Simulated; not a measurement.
# MnGaNi2, a composed functional: a self-consistent calculation at fixed positions

Program: an electronic-structure code (development build), plane waves with its own PAW datasets. The cell is a known structure type with other elements put in, then strained and with its atoms displaced. It was generated, and needn't be a real material.

## Input

Lengths are in Å, energies in eV and positions fractional. Keys for the starting density, mixing and convergence are left out.

```yaml
crystal:
  lattice:
    - [0.03426, 2.899254, 2.942241]
    - [2.960887, -0.023848, 3.000349]
    - [2.956754, 2.95323, -0.019715]
  atoms:
    - { symbol: Mn, position: [0.490649, 0.50118, 0.508009] }
    - { symbol: Ga, position: [0.017072, 0.014688, 0.997294] }
    - { symbol: Ni, position: [0.241349, 0.257395, 0.243888] }
    - { symbol: Ni, position: [0.745772, 0.781444, 0.744031] }
kpoints:
  mp_grid: { grid: [5, 5, 5], shift: [0.0, 0.0, 0.0] }
magnetization:
  spin_polarized: false
scf:
  occupations: { method: fermi_dirac }
  lower_state_search: "off"
hamiltonian:
  pseudopotentials: { kind: paw }
  xc: { exchange: { pbe: 0.8, slater: 0.2 }, correlation: vwn5 }
basis:
  ecutwfc: 420
```

## Result

- Free energy: -19406.2245 eV per cell, -4851.5561 eV per atom (its zero depends on the PAW datasets)
- Energy extrapolated to zero smearing: -19406.0729 eV per cell
- Valence electrons: 64
- k-points at the start of the run: 63
- Spin: not polarised

Electrons near each atom are the smooth valence density's integral over a sphere (radii in Å: Mn 1.40, Ga 1.40, Ni 1.38). The spheres may overlap, only waves up to 11 Å⁻¹ are summed, and the values aren't ionic charges.

| Atom | Electrons |
|---|---|
| Mn 1 | 14.62 |
| Ga 2 | 12.38 |
| Ni 3 | 17.82 |
| Ni 4 | 17.84 |

Long-wave Fourier components of the smooth valence density, as its integral over the cell times exp(-iG·r), in electrons:

| h k l | d, Å | Re | Im |
|---|---|---|---|
| 0 1 0 | 3.443 | 0.63 | -1.09 |
| 0 0 1 | 3.437 | -1.48 | 0.74 |
| 1 1 1 | 3.407 | -4.26 | -1.67 |
| 1 0 0 | 3.354 | -1.12 | -1.68 |
| 1 1 0 | 2.980 | -7.77 | 0.95 |
| 0 1 1 | 2.941 | -7.62 | 1.00 |
| 1 0 1 | 2.937 | -7.70 | -2.86 |
| 0 1 -1 | 2.120 | 36.8 | -3.94 |
| 1 2 1 | 2.107 | 36.1 | -5.56 |
| 1 1 2 | 2.089 | 36.5 | -1.68 |
| 1 0 -1 | 2.080 | 36.5 | 0.02 |
| 1 -1 0 | 2.068 | 36.1 | 3.89 |
| 2 1 1 | 2.065 | 35.9 | -1.63 |
| 1 2 0 | 1.811 | -3.69 | -1.51 |

This state isn't known to be the ground state.
